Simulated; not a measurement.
# Mn4Si3CrN8, a composed functional: a self-consistent calculation at fixed positions

Program: an electronic-structure code (development build), plane waves with its own PAW datasets. The cell is a crystal's, with a point defect. It was generated, and needn't be a real material.

## Input

Lengths are in Å, energies in eV and positions fractional. Keys for the starting density, mixing and convergence are left out.

```yaml
crystal:
  lattice:
    - [5.223437, 0.071499, -0.02185]
    - [0.088706, 6.541111, -0.014942]
    - [-0.021109, -0.011635, 5.218358]
  atoms:
    - { symbol: Mn, position: [0.058484, 0.612317, 0.993712] }
    - { symbol: Mn, position: [0.94466, 0.372351, 0.50606] }
    - { symbol: Mn, position: [0.427728, 0.128486, 0.488904] }
    - { symbol: Mn, position: [0.584804, 0.848958, 0.025543] }
    - { symbol: Si, position: [0.073271, 0.139728, 0.011891] }
    - { symbol: Cr, position: [0.938577, 0.870744, 0.482985] }
    - { symbol: Si, position: [0.434673, 0.616255, 0.498697] }
    - { symbol: Si, position: [0.576633, 0.364207, 0.002425] }
    - { symbol: "N", position: [0.051495, 0.130904, 0.335358] }
    - { symbol: "N", position: [0.962532, 0.927937, 0.807319] }
    - { symbol: "N", position: [0.456812, 0.606317, 0.822524] }
    - { symbol: "N", position: [0.543007, 0.422541, 0.360578] }
    - { symbol: "N", position: [0.101387, 0.669614, 0.407437] }
    - { symbol: "N", position: [0.895377, 0.347461, 0.900403] }
    - { symbol: "N", position: [0.380623, 0.189585, 0.936668] }
    - { symbol: "N", position: [0.604538, 0.830296, 0.431232] }
kpoints:
  mp_grid: { grid: [4, 3, 4], shift: [0.0, 0.0, 0.0] }
magnetization:
  spin_polarized: false
scf:
  occupations: { method: fermi_dirac }
  lower_state_search: "off"
hamiltonian:
  pseudopotentials: { kind: paw }
  xc:
    exchange: { pbe: { weight: 1.0, kappa: 0.565, mu: 0.2635 } }
    correlation: { pbe: { weight: 1.0, beta: 0.0582 } }
basis:
  ecutwfc: 420
```

## Result

- Free energy: -24034.9723 eV per cell, -1502.1858 eV per atom (its zero depends on the PAW datasets)
- Energy extrapolated to zero smearing: -24034.6239 eV per cell
- Valence electrons: 126
- k-points at the start of the run: 26
- Spin: not polarised

Electrons near each atom are the smooth valence density's integral over a sphere (radii in Å: Mn 1.40, Si 1.40, Cr 1.40, N 1.02). The spheres may overlap, only waves up to 11 Å⁻¹ are summed, and the values aren't ionic charges.

| Atom | Electrons |
|---|---|
| Mn 1 | 14.38 |
| Mn 2 | 14.69 |
| Mn 3 | 14.33 |
| Mn 4 | 14.33 |
| Si 5 | 5.67 |
| Cr 6 | 15.56 |
| Si 7 | 6.26 |
| Si 8 | 5.31 |
| N 9 | 5.12 |
| N 10 | 4.97 |
| N 11 | 5.06 |
| N 12 | 5.18 |
| N 13 | 5.25 |
| N 14 | 5.19 |
| N 15 | 5.22 |
| N 16 | 5.10 |

Long-wave Fourier components of the smooth valence density, as its integral over the cell times exp(-iG·r), in electrons:

| h k l | d, Å | Re | Im |
|---|---|---|---|
| 0 1 0 | 6.539 | 2.51 | 6.25 |
| 1 0 0 | 5.222 | 10.5 | 3.58 |
| 0 0 1 | 5.218 | -11.2 | -2.53 |
| 1 1 0 | 4.136 | -19.2 | 5.58 |
| 0 1 -1 | 4.087 | -8.84 | 17.7 |
| 0 1 1 | 4.070 | -7.56 | 12.0 |
| 1 -1 0 | 4.027 | -6.35 | -0.78 |
| 1 0 -1 | 3.706 | -7.60 | -3.64 |
| 1 0 1 | 3.676 | -7.25 | 0.77 |
| 0 2 0 | 3.270 | -6.45 | 7.74 |
| 1 1 -1 | 3.256 | -4.83 | -2.98 |
| 1 1 1 | 3.227 | -4.49 | 3.26 |
| 1 -1 -1 | 3.194 | -6.14 | 13.2 |
| 1 -1 1 | 3.183 | -7.01 | 11.3 |

This state isn't known to be the ground state.
